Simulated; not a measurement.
# Os3W, a composed functional: a self-consistent calculation at fixed positions

Program: an electronic-structure code (development build), plane waves with its own PAW datasets. The cell is a known structure type with other elements put in, at an estimated volume. It was generated, and needn't be a real material.

## Input

Lengths are in Å, energies in eV and positions fractional. Keys for the starting density, mixing and convergence are left out.

```yaml
crystal:
  lattice:
    - [3.90981652, 0.0, 0.0]
    - [0.0, 3.90981652, 0.0]
    - [0.0, 0.0, 3.90981652]
  atoms:
    - { symbol: Os, position: [0.0, 0.5, 0.5] }
    - { symbol: Os, position: [0.5, 0.0, 0.5] }
    - { symbol: Os, position: [0.5, 0.5, 0.0] }
    - { symbol: W, position: [0.0, 0.0, 0.0] }
kpoints:
  mp_grid: { grid: [5, 5, 5], shift: [0.5, 0.5, 0.5] }
magnetization:
  spin_polarized: false
scf:
  occupations: { method: fermi_dirac }
  lower_state_search: "off"
hamiltonian:
  pseudopotentials: { kind: paw }
  xc: { exchange: pbe, correlation: pbe }
basis:
  ecutwfc: 420
```

## Result

- Free energy: -44538.5108 eV per cell, -11134.6277 eV per atom (its zero depends on the PAW datasets)
- Energy extrapolated to zero smearing: -44538.4738 eV per cell
- Valence electrons: 62
- k-points at the start of the run: 10
- Spin: not polarised

Electrons near each atom are the smooth valence density's integral over a sphere (radii in Å: Os 1.40, W 1.40). The spheres may overlap, only waves up to 11 Å⁻¹ are summed, and the values aren't ionic charges.

| Atom | Electrons |
|---|---|
| Os 1 | 15.07 |
| Os 2 | 15.07 |
| Os 3 | 15.07 |
| W 4 | 12.61 |

Long-wave Fourier components of the smooth valence density, as its integral over the cell times exp(-iG·r), in electrons:

| h k l | d, Å | Re | Im |
|---|---|---|---|
| 0 0 1 | 3.910 | -1.94 | 0.00 |
| 0 1 0 | 3.910 | -1.94 | 0.00 |
| 1 0 0 | 3.910 | -1.94 | 0.00 |
| 0 1 1 | 2.765 | -1.69 | 0.00 |
| 0 1 -1 | 2.765 | -1.69 | 0.00 |
| 1 0 1 | 2.765 | -1.69 | 0.00 |
| 1 0 -1 | 2.765 | -1.69 | 0.00 |
| 1 1 0 | 2.765 | -1.69 | 0.00 |
| 1 -1 0 | 2.765 | -1.69 | 0.00 |
| 1 1 1 | 2.257 | 23.5 | 0.00 |
| 1 1 -1 | 2.257 | 23.5 | 0.00 |
| 1 -1 1 | 2.257 | 23.5 | 0.00 |
| 1 -1 -1 | 2.257 | 23.5 | 0.00 |
| 0 0 2 | 1.955 | 18.2 | 0.00 |

This state isn't known to be the ground state.
